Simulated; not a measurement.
# CaNi5, a composed functional +U: a self-consistent calculation at fixed positions

Program: an electronic-structure code (development build), plane waves with its own PAW datasets. The cell is a known structure type with other elements put in, at an estimated volume. It was generated, and needn't be a real material.

## Input

Lengths are in Å, energies in eV and positions fractional. Keys for the starting density, mixing and convergence are left out.

```yaml
crystal:
  lattice:
    - [2.450569, 4.244506, 0.0]
    - [-2.450569, 4.244506, 0.0]
    - [0.0, 0.0, 3.97024]
  atoms:
    - { symbol: Ca, position: [0.0, 0.0, 0.0] }
    - { symbol: Ni, position: [0.5, 0.5, 0.5] }
    - { symbol: Ni, position: [0.5, 0.0, 0.5] }
    - { symbol: Ni, position: [0.0, 0.5, 0.5] }
    - { symbol: Ni, position: [0.3333, 0.3334, 0.0] }
    - { symbol: Ni, position: [0.6666, 0.6667, 0.0] }
kpoints:
  mp_grid: { grid: [4, 4, 5], shift: [0.0, 0.0, 0.5] }
magnetization:
  spin_polarized: false
scf:
  occupations: { method: fermi_dirac, width: 0.0244 }
  lower_state_search: "off"
hamiltonian:
  pseudopotentials: { kind: paw }
  xc: { exchange: r2scan, correlation: pbesol }
  hubbard:
    projectors: all-electron-ortho-atomic
    sites: [{ species: Ni, l: d, u_eff: 4.33 }]
basis:
  ecutwfc: 500
```

## Result

- Free energy: -31064.3321 eV per cell, -5177.3887 eV per atom (its zero depends on the PAW datasets)
- Energy extrapolated to zero smearing: -31064.3262 eV per cell
- Valence electrons: 100
- k-points at the start of the run: 21
- Spin: not polarised

Electrons near each atom are the smooth valence density's integral over a sphere (radii in Å: Ca 1.40, Ni 1.38). The spheres may overlap, only waves up to 11 Å⁻¹ are summed, and the values aren't ionic charges.

| Atom | Electrons |
|---|---|
| Ca 1 | 8.53 |
| Ni 2 | 17.89 |
| Ni 3 | 17.89 |
| Ni 4 | 17.89 |
| Ni 5 | 17.85 |
| Ni 6 | 17.85 |

Eigenvalues of the Hubbard occupation matrices (for one spin):

- Ni 2 3d: 0.82 0.89 0.92 0.95 0.96
- Ni 3 3d: 0.82 0.89 0.92 0.95 0.96
- Ni 4 3d: 0.82 0.89 0.92 0.95 0.96
- Ni 5 3d: 0.86 0.86 0.92 0.95 0.95
- Ni 6 3d: 0.86 0.86 0.92 0.95 0.95

Long-wave Fourier components of the smooth valence density, as its integral over the cell times exp(-iG·r), in electrons:

| h k l | d, Å | Re | Im |
|---|---|---|---|
| 0 1 0 | 4.245 | -24.0 | 0.00 |
| 1 0 0 | 4.245 | -24.0 | 0.00 |
| 1 1 0 | 4.245 | -24.0 | 0.00 |
| 0 0 1 | 3.970 | -8.36 | 0.00 |
| 0 1 1 | 2.900 | 5.43 | 0.00 |
| 0 1 -1 | 2.900 | 5.43 | 0.00 |
| 1 0 1 | 2.900 | 5.43 | 0.00 |
| 1 0 -1 | 2.900 | 5.43 | 0.00 |
| 1 1 1 | 2.900 | 5.44 | 0.00 |
| 1 1 -1 | 2.900 | 5.44 | 0.00 |
| 1 -1 0 | 2.451 | 16.8 | 0.02 |
| 1 2 0 | 2.451 | 16.8 | -0.01 |
| 2 1 0 | 2.451 | 16.8 | 0.01 |
| 0 2 0 | 2.122 | 26.0 | 0.01 |

This state isn't known to be the ground state.
